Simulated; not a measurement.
# HgSnCu2S4, PBEsol: a self-consistent calculation at fixed positions

Program: an electronic-structure code (development build), plane waves with its own PAW datasets. The cell matches entry 2312276 of the Crystallography Open Database, at 1.024 times its volume per atom.

## Input

Lengths are in Å, energies in eV and positions fractional. Keys for the starting density, mixing and convergence are left out.

```yaml
crystal:
  lattice:
    - [0.0, 5.623716, 0.0]
    - [5.623716, 0.0, 0.0]
    - [2.811858, 2.811858, -5.472737]
  atoms:
    - { symbol: Hg, position: [0.0, 0.0, 0.0] }
    - { symbol: Sn, position: [0.5, 0.5, 0.0] }
    - { symbol: Cu, position: [0.25, 0.75, 0.5] }
    - { symbol: Cu, position: [0.75, 0.25, 0.5] }
    - { symbol: S, position: [0.60342, 0.60342, 0.27356] }
    - { symbol: S, position: [0.39658, 0.87698, 0.72644] }
    - { symbol: S, position: [0.12302, 0.12302, 0.27356] }
    - { symbol: S, position: [0.87698, 0.39658, 0.72644] }
kpoints:
  mp_grid: { grid: [4, 4, 4], shift: [0.0, 0.0, 0.5] }
magnetization:
  spin_polarized: false
scf:
  occupations: { method: fermi_dirac }
  lower_state_search: "off"
hamiltonian:
  pseudopotentials: { kind: paw }
  xc: pbesol
basis:
  ecutwfc: 420
```

## Result

- Free energy: -36337.3964 eV per cell, -4542.1746 eV per atom (its zero depends on the PAW datasets)
- Energy extrapolated to zero smearing: -36337.3919 eV per cell
- Valence electrons: 96
- k-points at the start of the run: 11
- Spin: not polarised

Electrons near each atom are the smooth valence density's integral over a sphere (radii in Å: Hg 1.40, Sn 1.40, Cu 1.40, S 1.32). The spheres may overlap, only waves up to 11 Å⁻¹ are summed, and the values aren't ionic charges.

| Atom | Electrons |
|---|---|
| Hg 1 | 18.59 |
| Sn 2 | 12.35 |
| Cu 3 | 18.63 |
| Cu 4 | 18.63 |
| S 5 | 5.38 |
| S 6 | 5.38 |
| S 7 | 5.38 |
| S 8 | 5.38 |

Long-wave Fourier components of the smooth valence density, as its integral over the cell times exp(-iG·r), in electrons:

| h k l | d, Å | Re | Im |
|---|---|---|---|
| 0 0 1 | 5.473 | -8.97 | 0.00 |
| 0 1 0 | 5.002 | 4.83 | 0.00 |
| 0 1 1 | 5.002 | 4.83 | 0.00 |
| 1 0 0 | 5.002 | 4.83 | 0.00 |
| 1 0 1 | 5.002 | 4.83 | 0.00 |
| 1 1 1 | 3.977 | -7.44 | 0.00 |
| 1 -1 0 | 3.977 | -7.44 | 0.00 |
| 1 1 0 | 3.217 | 51.7 | -11.5 |
| 1 1 2 | 3.217 | 51.7 | 11.5 |
| 1 -1 1 | 3.217 | 51.7 | -11.5 |
| 1 -1 -1 | 3.217 | 51.7 | 11.5 |
| 0 1 2 | 3.061 | 5.08 | 0.00 |
| 0 1 -1 | 3.061 | 5.08 | 0.00 |
| 1 0 2 | 3.061 | 5.08 | 0.00 |

This state isn't known to be the ground state.
